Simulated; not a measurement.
# BaB2Li2Si2, PBE with spin-orbit coupling: a self-consistent calculation at fixed positions

Program: an electronic-structure code (development build), plane waves with its own PAW datasets. The cell is a known structure type with other elements put in, then strained and with its atoms displaced. It was generated, and needn't be a real material.

## Input

Lengths are in Å, energies in eV and positions fractional. Keys for the starting density, mixing and convergence are left out.

```yaml
crystal:
  lattice:
    - [2.187466, 3.759974, -0.07199]
    - [-2.143907, 3.734825, -0.008065]
    - [-2.279687, 1.148882, 8.161544]
  atoms:
    - { symbol: Ba, position: [0.995214, 0.003078, 0.993125] }
    - { symbol: B, position: [0.860782, 0.21027, 0.615949] }
    - { symbol: B, position: [0.142594, 0.713707, 0.429249] }
    - { symbol: Li, position: [0.468271, 0.173068, 0.295466] }
    - { symbol: Li, position: [0.486703, 0.918943, 0.709596] }
    - { symbol: Si, position: [0.757893, 0.571667, 0.268153] }
    - { symbol: Si, position: [0.27978, 0.431073, 0.716796] }
kpoints:
  mp_grid: { grid: [5, 5, 3], shift: [0.5, 0.5, 0.0] }
magnetization:
  noncollinear: true
  spin_orbit: true
scf:
  occupations: { method: cold, width: 0.1259 }
hamiltonian:
  pseudopotentials: { kind: paw_fr }
  xc: pbe
basis:
  ecutwfc: 420
```

## Result

- Free energy: -7941.8280 eV per cell, -1134.5469 eV per atom (its zero depends on the PAW datasets)
- Energy extrapolated to zero smearing: -7941.8284 eV per cell
- Valence electrons: 30
- k-points at the start of the run: 38
- Spin: spinor wavefunctions, with every site's spin moment under 0.01 μB

Electrons near each atom are the smooth valence density's integral over a sphere (radii in Å: Ba 1.40, B 1.15, Li 1.40, Si 1.40). The spheres may overlap, only waves up to 11 Å⁻¹ are summed, and the values aren't ionic charges.

| Atom | Electrons |
|---|---|
| Ba 1 | 7.43 |
| B 2 | 2.17 |
| B 3 | 2.16 |
| Li 4 | 2.91 |
| Li 5 | 3.22 |
| Si 6 | 3.03 |
| Si 7 | 3.23 |

Long-wave Fourier components of the smooth valence density, as its integral over the cell times exp(-iG·r), in electrons:

| h k l | d, Å | Re | Im |
|---|---|---|---|
| 0 0 1 | 8.139 | 1.41 | 0.97 |
| 0 0 2 | 4.069 | -1.03 | -0.19 |
| 1 1 0 | 3.715 | 3.10 | 1.27 |
| 1 0 0 | 3.703 | 2.57 | -0.49 |
| 0 1 1 | 3.696 | 5.19 | 1.48 |
| 1 0 -1 | 3.637 | 2.33 | 0.66 |
| 1 1 1 | 3.561 | 4.13 | -0.18 |
| 0 1 0 | 3.553 | 4.46 | -0.93 |
| 1 1 -1 | 3.224 | 1.97 | -1.40 |
| 0 1 2 | 3.205 | 2.14 | 0.87 |
| 1 0 1 | 3.155 | 4.35 | 0.63 |
| 1 0 -2 | 3.037 | 6.15 | -0.12 |
| 0 1 -1 | 2.944 | 3.10 | -1.20 |
| 1 1 2 | 2.943 | 4.80 | 0.14 |

This state isn't known to be the ground state.
